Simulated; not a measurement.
# B4Os2, r2SCAN: a self-consistent calculation at fixed positions

Program: an electronic-structure code (development build), plane waves with its own PAW datasets. The cell is a crystal's, with a point defect. It was generated, and needn't be a real material.

## Input

Lengths are in Å, energies in eV and positions fractional. Keys for the starting density, mixing and convergence are left out.

```yaml
crystal:
  lattice:
    - [4.692797, -0.010291, 0.028433]
    - [-0.00631, 2.801103, -0.02431]
    - [0.024863, -0.03467, 4.08289]
  atoms:
    - { symbol: B, position: [0.242612, 0.251662, 0.159227] }
    - { symbol: Os, position: [0.735535, 0.753216, 0.858692] }
    - { symbol: Os, position: [0.069844, 0.236478, 0.629882] }
    - { symbol: B, position: [0.438842, 0.237088, 0.606723] }
    - { symbol: B, position: [0.53375, 0.765736, 0.381864] }
    - { symbol: B, position: [0.941129, 0.729985, 0.387181] }
kpoints:
  mp_grid: { grid: [4, 6, 5], shift: [0.5, 0.5, 0.0] }
magnetization:
  spin_polarized: false
scf:
  occupations: { method: cold, width: 0.0119 }
  lower_state_search: "off"
hamiltonian:
  pseudopotentials: { kind: paw }
  xc: r2scan
basis:
  ecutwfc: 500
```

## Result

- Free energy: -23412.0749 eV per cell, -3902.0125 eV per atom (its zero depends on the PAW datasets)
- Energy extrapolated to zero smearing: -23412.0749 eV per cell
- Valence electrons: 44
- k-points at the start of the run: 60
- Spin: not polarised

Electrons near each atom are the smooth valence density's integral over a sphere (radii in Å: B 1.15, Os 1.40). The spheres may overlap, only waves up to 11 Å⁻¹ are summed, and the values aren't ionic charges.

| Atom | Electrons |
|---|---|
| B 1 | 2.79 |
| Os 2 | 15.78 |
| Os 3 | 16.92 |
| B 4 | 4.19 |
| B 5 | 3.33 |
| B 6 | 4.21 |

Long-wave Fourier components of the smooth valence density, as the integral over the cell of the density times exp(-iG·r), in electrons:

| h k l | d, Å | Re | Im |
|---|---|---|---|
| 1 0 0 | 4.692 | 8.24 | 5.46 |
| 0 0 1 | 4.082 | -4.20 | 14.5 |
| 1 0 1 | 3.099 | -9.86 | 12.4 |
| 1 0 -1 | 3.062 | -0.71 | 3.01 |
| 0 1 0 | 2.801 | 0.97 | -0.04 |
| 1 -1 0 | 2.409 | 12.0 | 5.98 |
| 1 1 0 | 2.400 | -11.4 | -6.29 |
| 2 0 0 | 2.346 | -0.93 | -5.58 |
| 0 1 -1 | 2.328 | -1.07 | 7.20 |
| 0 1 1 | 2.291 | 0.28 | 8.18 |
| 1 -1 1 | 2.094 | -2.11 | 3.57 |
| 1 1 -1 | 2.077 | -5.36 | 7.97 |
| 1 1 1 | 2.062 | 1.95 | -2.30 |
| 1 -1 -1 | 2.056 | 4.87 | -8.08 |

This state isn't known to be the ground state.
